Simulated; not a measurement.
# Se, PBE: a self-consistent calculation at fixed positions

Program: an electronic-structure code (development build), plane waves with its own PAW datasets. The system is an isolated atom, molecule or cluster in a periodic box.

## Input

Lengths are in Å, energies in eV and positions fractional. Keys for the starting density, mixing and convergence are left out.

```yaml
crystal:
  lattice:
    - [5.533131, 0.0, 0.0]
    - [0.0, 7.799611, 0.0]
    - [0.0, 0.0, 9.332685]
  atoms:
    - { symbol: Se, position: [0.27653, 0.392119, 0.392368] }
kpoints:
  mp_grid: { grid: [1, 1, 1], shift: [0.0, 0.0, 0.0] }
magnetization:
  spin_polarized: false
scf:
  occupations: { method: fermi_dirac }
  lower_state_search: "off"
hamiltonian:
  pseudopotentials: { kind: paw }
  xc: pbe
basis:
  ecutwfc: 420
```

## Result

- Free energy: -5465.8761 eV per cell, -5465.8761 eV per atom (its zero depends on the PAW datasets)
- Energy extrapolated to zero smearing: -5465.6861 eV per cell
- Valence electrons: 16
- k-points at the start of the run: 1
- Spin: not polarised

Electrons near each atom are the smooth valence density's integral over a sphere (radii in Å: Se 1.40). The spheres may overlap, only waves up to 11 Å⁻¹ are summed, and the values aren't ionic charges.

| Atom | Electrons |
|---|---|
| Se 1 | 14.46 |

Long-wave Fourier components of the smooth valence density, as its integral over the cell times exp(-iG·r), in electrons:

| h k l | d, Å | Re | Im |
|---|---|---|---|
| 0 0 1 | 9.333 | -11.9 | -9.52 |
| 0 1 0 | 7.800 | -11.6 | -9.34 |
| 0 1 1 | 5.985 | 3.05 | 13.9 |
| 0 1 -1 | 5.985 | 14.2 | 0.02 |
| 1 0 0 | 5.533 | -2.32 | -13.8 |
| 1 0 1 | 4.760 | -6.54 | 11.7 |
| 1 0 -1 | 4.760 | 10.0 | 8.92 |
| 0 0 2 | 4.666 | 2.87 | 12.9 |
| 1 1 0 | 4.513 | -6.44 | 11.5 |
| 1 -1 0 | 4.513 | 9.85 | 8.75 |
| 1 1 1 | 4.063 | 11.7 | -4.73 |
| 1 1 -1 | 4.063 | -2.08 | -12.5 |
| 1 -1 1 | 4.063 | -2.12 | -12.5 |
| 1 -1 -1 | 4.063 | -12.6 | -0.63 |

This state isn't known to be the ground state.
